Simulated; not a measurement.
# Th2Ir4, r2SCAN: a self-consistent calculation at fixed positions

Program: an electronic-structure code (development build), plane waves with its own PAW datasets. The cell is disordered. It was generated, and needn't be a real material.

## Input

Lengths are in Å, energies in eV and positions fractional. Keys for the starting density, mixing and convergence are left out.

```yaml
crystal:
  lattice:
    - [4.475812, -0.42213, -0.323415]
    - [-1.080723, 5.759876, 0.316853]
    - [-0.332282, 0.09493, 5.196211]
  atoms:
    - { symbol: Th, position: [0.539326, 0.341364, 0.306207] }
    - { symbol: Th, position: [0.39952, 0.002622, 0.813648] }
    - { symbol: Ir, position: [0.155492, 0.477155, 0.857028] }
    - { symbol: Ir, position: [0.746924, 0.867449, 0.419499] }
    - { symbol: Ir, position: [0.829587, 0.729299, 0.983505] }
    - { symbol: Ir, position: [0.168328, 0.659605, 0.397955] }
kpoints:
  mp_grid: { grid: [4, 3, 4], shift: [0.0, 0.5, 0.0] }
magnetization:
  spin_polarized: false
scf:
  occupations: { method: methfessel_paxton, width: 0.0875 }
  lower_state_search: "off"
hamiltonian:
  pseudopotentials: { kind: paw }
  xc: r2scan
basis:
  ecutwfc: 500
```

## Result

- Free energy: -74284.2378 eV per cell, -12380.7063 eV per atom (its zero depends on the PAW datasets)
- Energy extrapolated to zero smearing: -74284.2382 eV per cell
- Valence electrons: 92
- k-points at the start of the run: 26
- Spin: not polarised

Electrons near each atom are the smooth valence density's integral over a sphere (radii in Å: Th 1.40, Ir 1.40). The spheres may overlap, only waves up to 11 Å⁻¹ are summed, and the values aren't ionic charges.

| Atom | Electrons |
|---|---|
| Th 1 | 8.68 |
| Th 2 | 8.71 |
| Ir 3 | 16.02 |
| Ir 4 | 16.11 |
| Ir 5 | 16.26 |
| Ir 6 | 16.28 |

Long-wave Fourier components of the smooth valence density, as its integral over the cell times exp(-iG·r), in electrons:

| h k l | d, Å | Re | Im |
|---|---|---|---|
| 0 1 0 | 5.630 | -10.4 | 28.1 |
| 0 0 1 | 5.153 | -0.45 | -2.85 |
| 1 0 0 | 4.298 | 7.88 | 0.03 |
| 1 -1 0 | 3.975 | -1.57 | 3.97 |
| 0 1 1 | 3.895 | -1.61 | -4.81 |
| 0 1 -1 | 3.714 | -13.7 | -1.97 |
| 1 0 -1 | 3.512 | -4.70 | -2.78 |
| 1 -1 -1 | 3.391 | 10.5 | -1.96 |
| 1 0 1 | 3.124 | 13.4 | 3.32 |
| 1 1 0 | 3.042 | -19.4 | 27.0 |
| 1 -1 1 | 2.949 | 1.51 | -10.2 |
| 0 2 0 | 2.815 | -2.73 | 4.08 |
| 1 -2 0 | 2.716 | 9.97 | -7.77 |
| 1 1 -1 | 2.689 | -16.5 | 3.56 |

This state isn't known to be the ground state.
